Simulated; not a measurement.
# Ti5Sr2O9, r2SCAN: a self-consistent calculation at fixed positions

Program: an electronic-structure code (development build), plane waves with its own PAW datasets. The cell is a known structure type with other elements put in, then strained and with its atoms displaced. It was generated, and needn't be a real material.

## Input

Lengths are in Å, energies in eV and positions fractional. Keys for the starting density, mixing and convergence are left out.

```yaml
crystal:
  lattice:
    - [4.041276, 0.044283, -0.014993]
    - [0.044283, 4.036413, -0.034826]
    - [-0.043608, -0.101293, 11.66581]
  atoms:
    - { symbol: Ti, position: [0.014869, 0.491899, 0.499834] }
    - { symbol: Ti, position: [0.514312, 0.012989, 0.498916] }
    - { symbol: Ti, position: [0.51149, 0.488983, 0.337992] }
    - { symbol: Ti, position: [0.484046, 0.501916, 0.67593] }
    - { symbol: Ti, position: [0.507614, 0.50821, 0.00205] }
    - { symbol: Sr, position: [0.01459, 0.00695, 0.170837] }
    - { symbol: Sr, position: [0.011423, 0.978745, 0.82524] }
    - { symbol: O, position: [0.019823, 0.000947, 0.501785] }
    - { symbol: O, position: [0.993689, 0.497536, 0.323283] }
    - { symbol: O, position: [0.480062, 0.998097, 0.318917] }
    - { symbol: O, position: [0.010761, 0.520519, 0.677445] }
    - { symbol: O, position: [0.507904, 0.991368, 0.684248] }
    - { symbol: O, position: [0.50737, 0.493729, 0.156294] }
    - { symbol: O, position: [0.506135, 0.491443, 0.83705] }
    - { symbol: O, position: [0.003119, 0.488082, 0.002014] }
    - { symbol: O, position: [0.525529, 0.995415, 0.001935] }
kpoints:
  mp_grid: { grid: [5, 5, 2], shift: [0.0, 0.0, 0.5] }
magnetization:
  spin_polarized: false
scf:
  occupations: { method: fermi_dirac }
  lower_state_search: "off"
hamiltonian:
  pseudopotentials: { kind: paw }
  xc: r2scan
basis:
  ecutwfc: 500
```

## Result

- Free energy: -24774.9635 eV per cell, -1548.4352 eV per atom (its zero depends on the PAW datasets)
- Energy extrapolated to zero smearing: -24774.8764 eV per cell
- Valence electrons: 134
- k-points at the start of the run: 25
- Spin: not polarised

Electrons near each atom are the smooth valence density's integral over a sphere (radii in Å: Ti 1.40, Sr 1.40, O 0.95). The spheres may overlap, only waves up to 11 Å⁻¹ are summed, and the values aren't ionic charges.

| Atom | Electrons |
|---|---|
| Ti 1 | 11.52 |
| Ti 2 | 11.42 |
| Ti 3 | 11.48 |
| Ti 4 | 11.76 |
| Ti 5 | 12.01 |
| Sr 6 | 8.02 |
| Sr 7 | 8.04 |
| O 8 | 5.82 |
| O 9 | 5.76 |
| O 10 | 5.75 |
| O 11 | 5.79 |
| O 12 | 5.76 |
| O 13 | 5.76 |
| O 14 | 5.78 |
| O 15 | 5.71 |
| O 16 | 5.72 |

Long-wave Fourier components of the smooth valence density, as its integral over the cell times exp(-iG·r), in electrons:

| h k l | d, Å | Re | Im |
|---|---|---|---|
| 0 0 1 | 11.664 | -11.7 | 0.44 |
| 0 0 2 | 5.832 | 9.13 | 0.19 |
| 1 0 0 | 4.040 | -19.0 | -0.88 |
| 0 1 0 | 4.035 | -19.0 | -0.53 |
| 0 0 3 | 3.888 | 10.9 | -4.50 |
| 0 1 -1 | 3.834 | -2.37 | 1.51 |
| 1 0 -1 | 3.826 | -6.21 | 2.09 |
| 1 0 1 | 3.809 | -4.34 | 1.64 |
| 0 1 1 | 3.793 | -7.02 | 1.01 |
| 0 1 -2 | 3.345 | 2.03 | -0.94 |
| 1 0 -2 | 3.333 | 4.64 | 2.05 |
| 1 0 2 | 3.310 | 2.69 | 0.49 |
| 0 1 2 | 3.292 | 3.19 | -1.83 |
| 0 0 4 | 2.916 | 16.1 | -0.20 |

This state isn't known to be the ground state.
